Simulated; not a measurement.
# Ir2O4Cr2, LDA: a self-consistent calculation at fixed positions

Program: an electronic-structure code (development build), plane waves with its own PAW datasets. The cell is a known structure type with other elements put in, at an estimated volume. It was generated, and needn't be a real material.

## Input

Lengths are in Å, energies in eV and positions fractional. Keys for the starting density, mixing and convergence are left out.

```yaml
crystal:
  lattice:
    - [2.89127353, 0.0, 0.0]
    - [-1.44563677, 2.50391922, 0.0]
    - [-2.89127353, 1.66927289, 11.79051155]
  atoms:
    - { symbol: Ir, position: [0.0, 0.0, 0.0] }
    - { symbol: Ir, position: [0.0, 0.0, 0.5] }
    - { symbol: O, position: [0.1112, 0.8888, 0.1668] }
    - { symbol: O, position: [0.1112, 0.8888, 0.6668] }
    - { symbol: O, position: [0.8888, 0.1112, 0.3332] }
    - { symbol: O, position: [0.8888, 0.1112, 0.8332] }
    - { symbol: Cr, position: [0.5, 0.5, 0.25] }
    - { symbol: Cr, position: [0.5, 0.5, 0.75] }
kpoints:
  mp_grid: { grid: [7, 7, 2], shift: [0.5, 0.5, 0.5] }
magnetization:
  spin_polarized: false
scf:
  occupations: { method: fermi_dirac, width: 0.011 }
hamiltonian:
  pseudopotentials: { kind: paw }
  xc: lda
basis:
  ecutwfc: 420
```

## Result

- Free energy: -32191.8779 eV per cell, -4023.9847 eV per atom (its zero depends on the PAW datasets)
- Energy extrapolated to zero smearing: -32191.8764 eV per cell
- Valence electrons: 86
- k-points at the start of the run: 28
- Spin: not polarised

Electrons near each atom are the smooth valence density's integral over a sphere (radii in Å: Ir 1.40, O 0.95, Cr 1.40). The spheres may overlap, only waves up to 11 Å⁻¹ are summed, and the values aren't ionic charges.

| Atom | Electrons |
|---|---|
| Ir 1 | 16.07 |
| Ir 2 | 16.07 |
| O 3 | 5.80 |
| O 4 | 5.80 |
| O 5 | 5.80 |
| O 6 | 5.80 |
| Cr 7 | 14.68 |
| Cr 8 | 14.68 |

Long-wave Fourier components of the smooth valence density, as its integral over the cell times exp(-iG·r), in electrons:

| h k l | d, Å | Re | Im |
|---|---|---|---|
| 0 0 2 | 5.895 | -6.49 | 0.00 |
| 0 0 4 | 2.948 | 29.4 | 0.00 |
| 0 1 0 | 2.479 | 11.1 | 0.00 |
| 1 -1 -2 | 2.479 | 11.1 | 0.00 |
| 1 0 0 | 2.479 | 11.1 | 0.00 |
| 1 0 -2 | 2.409 | 33.6 | 0.00 |
| 1 -1 0 | 2.409 | 33.6 | 0.00 |
| 0 1 2 | 2.409 | 33.6 | 0.00 |
| 0 1 -2 | 2.179 | 15.0 | 0.00 |
| 1 -1 -4 | 2.179 | 15.0 | 0.00 |
| 1 0 2 | 2.179 | 15.0 | 0.00 |
| 1 0 -4 | 2.044 | -13.2 | 0.00 |
| 1 -1 2 | 2.044 | -13.2 | 0.00 |
| 0 1 4 | 2.044 | -13.2 | 0.00 |

This state isn't known to be the ground state.
